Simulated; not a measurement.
# V, r2SCAN: a self-consistent calculation at fixed positions

Program: an electronic-structure code (development build), plane waves with its own PAW datasets. The cell is a known structure type with other elements put in, then strained and with its atoms displaced. It was generated, and needn't be a real material.

## Input

Lengths are in Å, energies in eV and positions fractional. Keys for the starting density, mixing and convergence are left out.

```yaml
crystal:
  lattice:
    - [-1.591776, 1.586172, 1.560162]
    - [1.600922, -1.560444, 1.543581]
    - [1.570317, 1.538985, -1.534434]
  atoms:
    - { symbol: V, position: [0.912408, 0.842112, 0.987404] }
kpoints:
  mp_grid: { grid: [8, 8, 8], shift: [0.5, 0.5, 0.0] }
magnetization:
  spin_polarized: false
scf:
  occupations: { method: cold, width: 0.0111 }
  lower_state_search: "off"
hamiltonian:
  pseudopotentials: { kind: paw }
  xc: r2scan
basis:
  ecutwfc: 500
```

## Result

- Free energy: -2916.9052 eV per cell, -2916.9052 eV per atom (its zero depends on the PAW datasets)
- Energy extrapolated to zero smearing: -2916.9052 eV per cell
- Valence electrons: 13
- k-points at the start of the run: 256
- Spin: not polarised

Electrons near each atom are the smooth valence density's integral over a sphere (radii in Å: V 1.40). The spheres may overlap, only waves up to 11 Å⁻¹ are summed, and the values aren't ionic charges.

| Atom | Electrons |
|---|---|
| V 1 | 12.16 |

Long-wave Fourier components of the smooth valence density, as its integral over the cell times exp(-iG·r), in electrons:

| h k l | d, Å | Re | Im |
|---|---|---|---|
| 1 -1 0 | 2.241 | 5.77 | -2.73 |
| 0 1 0 | 2.225 | 3.46 | 5.30 |
| 1 0 0 | 2.220 | 5.39 | 3.31 |
| 1 0 -1 | 2.211 | 5.60 | 2.85 |
| 0 0 1 | 2.211 | 6.27 | 0.50 |
| 0 1 -1 | 2.184 | 3.79 | 4.91 |
| 1 -1 -1 | 1.585 | 3.57 | -2.05 |
| 1 -1 1 | 1.562 | 3.76 | -1.43 |
| 1 1 -1 | 1.552 | 0.43 | 3.95 |
| 2 -1 -1 | 1.294 | 2.75 | 0.08 |
| 1 -2 0 | 1.292 | 0.38 | -2.72 |
| 2 -1 0 | 1.289 | 2.72 | 0.30 |
| 0 1 1 | 1.287 | 1.30 | 2.38 |
| 2 0 -1 | 1.280 | 1.40 | 2.28 |

This state isn't known to be the ground state.
